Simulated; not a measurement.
# PbFeF2, r2SCAN: a self-consistent calculation at fixed positions

Program: an electronic-structure code (development build), plane waves with its own PAW datasets. The cell is a known structure type with other elements put in, at an estimated volume. It was generated, and needn't be a real material.

## Input

Lengths are in Å, energies in eV and positions fractional. Keys for the starting density, mixing and convergence are left out.

```yaml
crystal:
  lattice:
    - [4.13524499, 0.0, 0.0]
    - [0.0, 4.13524499, 0.0]
    - [0.0, 0.0, 3.60033513]
  atoms:
    - { symbol: Pb, position: [0.5, 0.5, 0.5] }
    - { symbol: Fe, position: [0.0, 0.0, 0.0] }
    - { symbol: F, position: [0.5, 0.0, 0.0] }
    - { symbol: F, position: [0.0, 0.5, 0.0] }
kpoints:
  mp_grid: { grid: [4, 4, 5], shift: [0.0, 0.0, 0.0] }
magnetization:
  spin_polarized: false
scf:
  occupations: { method: fermi_dirac }
  lower_state_search: "off"
hamiltonian:
  pseudopotentials: { kind: paw }
  xc: r2scan
basis:
  ecutwfc: 500
```

## Result

- Free energy: -18023.6776 eV per cell, -4505.9194 eV per atom (its zero depends on the PAW datasets)
- Energy extrapolated to zero smearing: -18023.6495 eV per cell
- Valence electrons: 44
- k-points at the start of the run: 18
- Spin: not polarised

Electrons near each atom are the smooth valence density's integral over a sphere (radii in Å: Pb 1.40, Fe 1.40, F 0.96). The spheres may overlap, only waves up to 11 Å⁻¹ are summed, and the values aren't ionic charges.

| Atom | Electrons |
|---|---|
| Pb 1 | 11.78 |
| Fe 2 | 15.43 |
| F 3 | 6.73 |
| F 4 | 6.73 |

Long-wave Fourier components of the smooth valence density, as its integral over the cell times exp(-iG·r), in electrons:

| h k l | d, Å | Re | Im |
|---|---|---|---|
| 0 1 0 | 4.135 | 3.62 | 0.00 |
| 1 0 0 | 4.135 | 3.62 | 0.00 |
| 0 0 1 | 3.600 | 15.3 | 0.00 |
| 1 1 0 | 2.924 | 7.83 | 0.00 |
| 1 -1 0 | 2.924 | 7.83 | 0.00 |
| 0 1 1 | 2.715 | 17.4 | 0.00 |
| 0 1 -1 | 2.715 | 17.4 | 0.00 |
| 1 0 1 | 2.715 | 17.4 | 0.00 |
| 1 0 -1 | 2.715 | 17.4 | 0.00 |
| 1 1 1 | 2.270 | -4.88 | 0.00 |
| 1 1 -1 | 2.270 | -4.88 | 0.00 |
| 1 -1 1 | 2.270 | -4.88 | 0.00 |
| 1 -1 -1 | 2.270 | -4.88 | 0.00 |
| 0 2 0 | 2.068 | 21.6 | 0.00 |

This state isn't known to be the ground state.
